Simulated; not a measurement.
# Sr4H4I4, r2SCAN: a self-consistent calculation at fixed positions

Program: an electronic-structure code (development build), plane waves with its own PAW datasets. The cell is a slab in vacuum. It was generated, and needn't be a real material.

## Input

Lengths are in Å, energies in eV and positions fractional. Keys for the starting density, mixing and convergence are left out.

```yaml
crystal:
  lattice:
    - [10.057432, 0.0, 0.0]
    - [-0.328279, 4.490378, 0.0]
    - [0.0, 0.0, 23.93393022]
  atoms:
    - { symbol: Sr, position: [0.126198, 0.496116, 0.38700716] }
    - { symbol: Sr, position: [0.895181, 0.459888, 0.5487614] }
    - { symbol: Sr, position: [0.710527, 0.981693, 0.40321813] }
    - { symbol: Sr, position: [0.468218, 0.942917, 0.56457826] }
    - { symbol: H, position: [0.978869, 0.987612, 0.35514435] }
    - { symbol: H, position: [0.746948, 0.953693, 0.51703059] }
    - { symbol: H, position: [0.855961, 0.470228, 0.4352726] }
    - { symbol: H, position: [0.626503, 0.434642, 0.59782711] }
    - { symbol: I, position: [0.516589, 0.480332, 0.46717985] }
    - { symbol: I, position: [0.273714, 0.428298, 0.63061141] }
    - { symbol: I, position: [0.091318, 0.959867, 0.48453631] }
    - { symbol: I, position: [0.851446, 0.933335, 0.64485565] }
kpoints:
  mp_grid: { grid: [2, 4, 1], shift: [0.5, 0.5, 0.0] }
magnetization:
  spin_polarized: false
scf:
  occupations: { method: fermi_dirac }
  lower_state_search: "off"
hamiltonian:
  pseudopotentials: { kind: paw }
  xc: r2scan
efield:
  axis: 3
  dipole_correction: true
  amplitude: 0.131
basis:
  ecutwfc: 500
```

## Result

- Free energy: -44405.8997 eV per cell, -3700.4916 eV per atom (its zero depends on the PAW datasets)
- Energy extrapolated to zero smearing: -44405.8381 eV per cell
- Valence electrons: 112
- k-points at the start of the run: 4
- Spin: not polarised

Electrons near each atom are the smooth valence density's integral over a sphere (radii in Å: Sr 1.40, H 0.66, I 1.40). The spheres may overlap, only waves up to 11 Å⁻¹ are summed, and the values aren't ionic charges.

| Atom | Electrons |
|---|---|
| Sr 1 | 7.91 |
| Sr 2 | 7.95 |
| Sr 3 | 7.91 |
| Sr 4 | 7.92 |
| H 5 | 0.59 |
| H 6 | 0.60 |
| H 7 | 0.60 |
| H 8 | 0.55 |
| I 9 | 15.15 |
| I 10 | 15.09 |
| I 11 | 15.17 |
| I 12 | 15.08 |

Long-wave Fourier components of the smooth valence density, as the integral over the cell of the density times exp(-iG·r), in electrons:

| h k l | d, Å | Re | Im |
|---|---|---|---|
| 0 0 1 | 23.934 | -92.2 | 15.0 |
| 0 0 2 | 11.967 | 46.2 | -16.3 |
| 1 0 0 | 10.031 | 8.15 | -1.25 |
| 1 0 1 | 9.251 | -3.65 | 3.66 |
| 1 0 -1 | 9.251 | -5.04 | -0.56 |
| 0 0 3 | 7.978 | -2.87 | 1.80 |
| 1 0 2 | 7.687 | -5.72 | -3.99 |
| 1 0 -2 | 7.687 | -1.52 | 0.17 |
| 1 0 3 | 6.244 | 11.7 | 1.85 |
| 1 0 -3 | 6.244 | 5.28 | 1.21 |
| 0 0 4 | 5.984 | -15.6 | 17.5 |
| 1 0 4 | 5.139 | -7.37 | -0.23 |
| 1 0 -4 | 5.139 | -3.66 | -1.32 |
| 2 0 0 | 5.015 | 3.71 | 1.54 |

This state isn't known to be the ground state.
